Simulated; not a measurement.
# Cu2La2Se2O2, r2SCAN +U: a self-consistent calculation at fixed positions

Program: an electronic-structure code (development build), plane waves with its own PAW datasets. The cell matches entry 1532344 of the Crystallography Open Database, at 0.998 times its volume per atom.

## Input

Lengths are in Å, energies in eV and positions fractional. Keys for the starting density, mixing and convergence are left out.

```yaml
crystal:
  lattice:
    - [4.06474, 0.0, 0.0]
    - [0.0, 4.06474, 0.0]
    - [0.0, 0.0, 8.792352]
  atoms:
    - { symbol: Cu, position: [0.25, 0.75, 0.5] }
    - { symbol: Cu, position: [0.75, 0.25, 0.5] }
    - { symbol: La, position: [0.25, 0.25, 0.1398] }
    - { symbol: La, position: [0.75, 0.75, 0.8602] }
    - { symbol: Se, position: [0.25, 0.25, 0.6698] }
    - { symbol: Se, position: [0.75, 0.75, 0.3302] }
    - { symbol: O, position: [0.25, 0.75, 0.0] }
    - { symbol: O, position: [0.75, 0.25, 0.0] }
kpoints:
  mp_grid: { grid: [5, 5, 2], shift: [0.5, 0.5, 0.0] }
magnetization:
  spin_polarized: true
  magnetic_field: 6.78
scf:
  occupations: { method: fermi_dirac }
hamiltonian:
  pseudopotentials: { kind: paw }
  xc: r2scan
  hubbard:
    projectors: all-electron-ortho-atomic
    sites: [{ species: Cu, l: d, u_eff: 2.6 }]
basis:
  ecutwfc: 500
```

## Result

- Free energy: -37897.4830 eV per cell, -4737.1854 eV per atom (its zero depends on the PAW datasets)
- Energy extrapolated to zero smearing: -37897.4830 eV per cell
- Valence electrons: 104
- k-points at the start of the run: 12
- Spin: collinear, with every site's spin moment under 0.01 μB

Electrons near each atom are the smooth valence density's integral over a sphere (radii in Å: Cu 1.40, La 1.40, Se 1.40, O 0.95). The spheres may overlap, only waves up to 11 Å⁻¹ are summed, and the values aren't ionic charges.

| Atom | Electrons |
|---|---|
| Cu 1 | 18.47 |
| Cu 2 | 18.47 |
| La 3 | 8.27 |
| La 4 | 8.27 |
| Se 5 | 15.18 |
| Se 6 | 15.18 |
| O 7 | 5.74 |
| O 8 | 5.74 |

Long-wave Fourier components of the smooth valence density, as its integral over the cell times exp(-iG·r), in electrons:

| h k l | d, Å | Re | Im |
|---|---|---|---|
| 0 0 1 | 8.792 | -27.4 | 0.00 |
| 0 0 2 | 4.396 | 27.6 | 0.00 |
| 0 1 1 | 3.689 | 13.3 | 0.00 |
| 0 1 -1 | 3.689 | -13.3 | 0.00 |
| 1 0 1 | 3.689 | 13.3 | 0.00 |
| 1 0 -1 | 3.689 | -13.3 | 0.00 |
| 0 1 2 | 2.985 | -26.2 | 0.00 |
| 0 1 -2 | 2.985 | 26.2 | 0.00 |
| 1 0 2 | 2.985 | -26.2 | 0.00 |
| 1 0 -2 | 2.985 | 26.2 | 0.00 |
| 0 0 3 | 2.931 | -5.23 | 0.00 |
| 1 1 0 | 2.874 | 8.94 | 0.00 |
| 1 -1 0 | 2.874 | -8.94 | 0.00 |
| 1 1 1 | 2.732 | -13.9 | 0.00 |

This state isn't known to be the ground state.
